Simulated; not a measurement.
# F8Ag2Na2, PBE: a self-consistent calculation at fixed positions

Program: an electronic-structure code (development build), plane waves with its own PAW datasets. The cell is disordered. It was generated, and needn't be a real material.

## Input

Lengths are in Å, energies in eV and positions fractional. Keys for the starting density, mixing and convergence are left out.

```yaml
crystal:
  lattice:
    - [5.753773, -0.925058, -0.16883]
    - [-0.494482, 5.020854, 0.98231]
    - [0.555961, 0.865259, 6.117]
  atoms:
    - { symbol: F, position: [0.094371, 0.639863, 0.954272] }
    - { symbol: F, position: [0.391919, 0.252223, 0.269353] }
    - { symbol: F, position: [0.025645, 0.465, 0.40098] }
    - { symbol: F, position: [0.660173, 0.164638, 0.561724] }
    - { symbol: F, position: [0.86367, 0.747286, 0.062768] }
    - { symbol: F, position: [0.659824, 0.553076, 0.321718] }
    - { symbol: F, position: [0.336482, 0.973689, 0.585311] }
    - { symbol: F, position: [0.431025, 0.847716, 0.366999] }
    - { symbol: Ag, position: [0.501566, 0.846023, 0.944014] }
    - { symbol: Ag, position: [0.788977, 0.226468, 0.171932] }
    - { symbol: Na, position: [0.208495, 0.301356, 0.772583] }
    - { symbol: Na, position: [0.874763, 0.758667, 0.608601] }
kpoints:
  mp_grid: { grid: [3, 4, 3], shift: [0.5, 0.0, 0.5] }
magnetization:
  spin_polarized: false
scf:
  occupations: { method: fermi_dirac }
  lower_state_search: "off"
hamiltonian:
  pseudopotentials: { kind: paw }
  xc: pbe
basis:
  ecutwfc: 420
```

## Result

- Free energy: -24605.1495 eV per cell, -2050.4291 eV per atom (its zero depends on the PAW datasets)
- Energy extrapolated to zero smearing: -24604.9339 eV per cell
- Valence electrons: 112
- k-points at the start of the run: 19
- Spin: not polarised

Electrons near each atom are the smooth valence density's integral over a sphere (radii in Å: F 0.96, Ag 1.40, Na 1.40). The spheres may overlap, only waves up to 11 Å⁻¹ are summed, and the values aren't ionic charges.

| Atom | Electrons |
|---|---|
| F 1 | 6.61 |
| F 2 | 6.52 |
| F 3 | 6.56 |
| F 4 | 6.56 |
| F 5 | 6.56 |
| F 6 | 6.51 |
| F 7 | 6.56 |
| F 8 | 6.51 |
| Ag 9 | 17.78 |
| Ag 10 | 17.80 |
| Na 11 | 8.13 |
| Na 12 | 8.16 |

Long-wave Fourier components of the smooth valence density, as the integral over the cell of the density times exp(-iG·r), in electrons:

| h k l | d, Å | Re | Im |
|---|---|---|---|
| 0 0 1 | 5.835 | 5.60 | -12.3 |
| 1 0 0 | 5.589 | -10.1 | 12.9 |
| 0 1 0 | 4.678 | 5.90 | 4.07 |
| 0 1 1 | 4.456 | -12.7 | 18.5 |
| 1 0 1 | 4.325 | 17.4 | 5.59 |
| 1 -1 0 | 4.221 | -24.8 | 3.75 |
| 1 -1 -1 | 3.815 | -1.11 | 5.52 |
| 1 0 -1 | 3.799 | -18.6 | 1.07 |
| 1 1 1 | 3.227 | -3.48 | -16.4 |
| 1 1 0 | 3.174 | -18.9 | -4.25 |
| 0 1 -1 | 3.166 | 13.3 | 0.94 |
| 1 -1 1 | 3.127 | -6.60 | 22.6 |
| 0 1 2 | 2.965 | -4.13 | 17.5 |
| 0 0 2 | 2.918 | 4.94 | -0.40 |

This state isn't known to be the ground state.
